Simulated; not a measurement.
# Ce3GaBr3, PBE: a self-consistent calculation at fixed positions

Program: an electronic-structure code (development build), plane waves with its own PAW datasets. The cell is strained, with displaced atoms. It was generated, and needn't be a real material.

## Input

Lengths are in Å, energies in eV and positions fractional. Keys for the starting density, mixing and convergence are left out.

```yaml
crystal:
  lattice:
    - [6.084712, 0.031964, 0.088317]
    - [0.031964, 6.091509, -0.049346]
    - [0.088317, -0.049346, 6.061053]
  atoms:
    - { symbol: Ce, position: [0.535734, 0.533886, 0.008838] }
    - { symbol: Ce, position: [0.984851, 0.515602, 0.505483] }
    - { symbol: Ce, position: [0.465854, 0.042531, 0.459662] }
    - { symbol: Ga, position: [0.447355, 0.488071, 0.502681] }
    - { symbol: Br, position: [0.463083, 0.025391, 0.006971] }
    - { symbol: Br, position: [0.017259, 0.461125, 0.035384] }
    - { symbol: Br, position: [0.960347, 0.971521, 0.520992] }
kpoints:
  mp_grid: { grid: [3, 3, 3], shift: [0.5, 0.5, 0.5] }
magnetization:
  spin_polarized: false
scf:
  occupations: { method: fermi_dirac }
  lower_state_search: "off"
hamiltonian:
  pseudopotentials: { kind: paw }
  xc: pbe
basis:
  ecutwfc: 420
```

## Result

- Free energy: -31866.8039 eV per cell, -4552.4006 eV per atom (its zero depends on the PAW datasets)
- Energy extrapolated to zero smearing: -31866.3538 eV per cell
- Valence electrons: 70
- k-points at the start of the run: 14
- Spin: not polarised

Electrons near each atom are the smooth valence density's integral over a sphere (radii in Å: Ce 1.40, Ga 1.40, Br 1.40). The spheres may overlap, only waves up to 11 Å⁻¹ are summed, and the values aren't ionic charges.

| Atom | Electrons |
|---|---|
| Ce 1 | 9.32 |
| Ce 2 | 9.37 |
| Ce 3 | 9.38 |
| Ga 4 | 12.17 |
| Br 5 | 6.17 |
| Br 6 | 6.15 |
| Br 7 | 6.15 |

Long-wave Fourier components of the smooth valence density, as its integral over the cell times exp(-iG·r), in electrons:

| h k l | d, Å | Re | Im |
|---|---|---|---|
| 0 1 0 | 6.091 | -15.6 | -1.75 |
| 1 0 0 | 6.082 | -14.5 | -3.43 |
| 0 0 1 | 6.059 | -15.3 | -3.09 |
| 1 0 1 | 4.357 | -2.05 | 5.37 |
| 0 1 -1 | 4.331 | 0.81 | 1.24 |
| 1 1 0 | 4.327 | -2.75 | 2.58 |
| 1 -1 0 | 4.281 | 0.39 | -1.94 |
| 0 1 1 | 4.260 | -0.62 | 0.44 |
| 1 0 -1 | 4.231 | -0.71 | 1.25 |
| 1 -1 1 | 3.550 | -4.04 | 3.16 |
| 1 1 1 | 3.537 | -3.40 | -6.47 |
| 1 1 -1 | 3.506 | -2.50 | -11.5 |
| 1 -1 -1 | 3.444 | -3.09 | -1.62 |
| 0 2 0 | 3.045 | 30.1 | -2.27 |

This state isn't known to be the ground state.
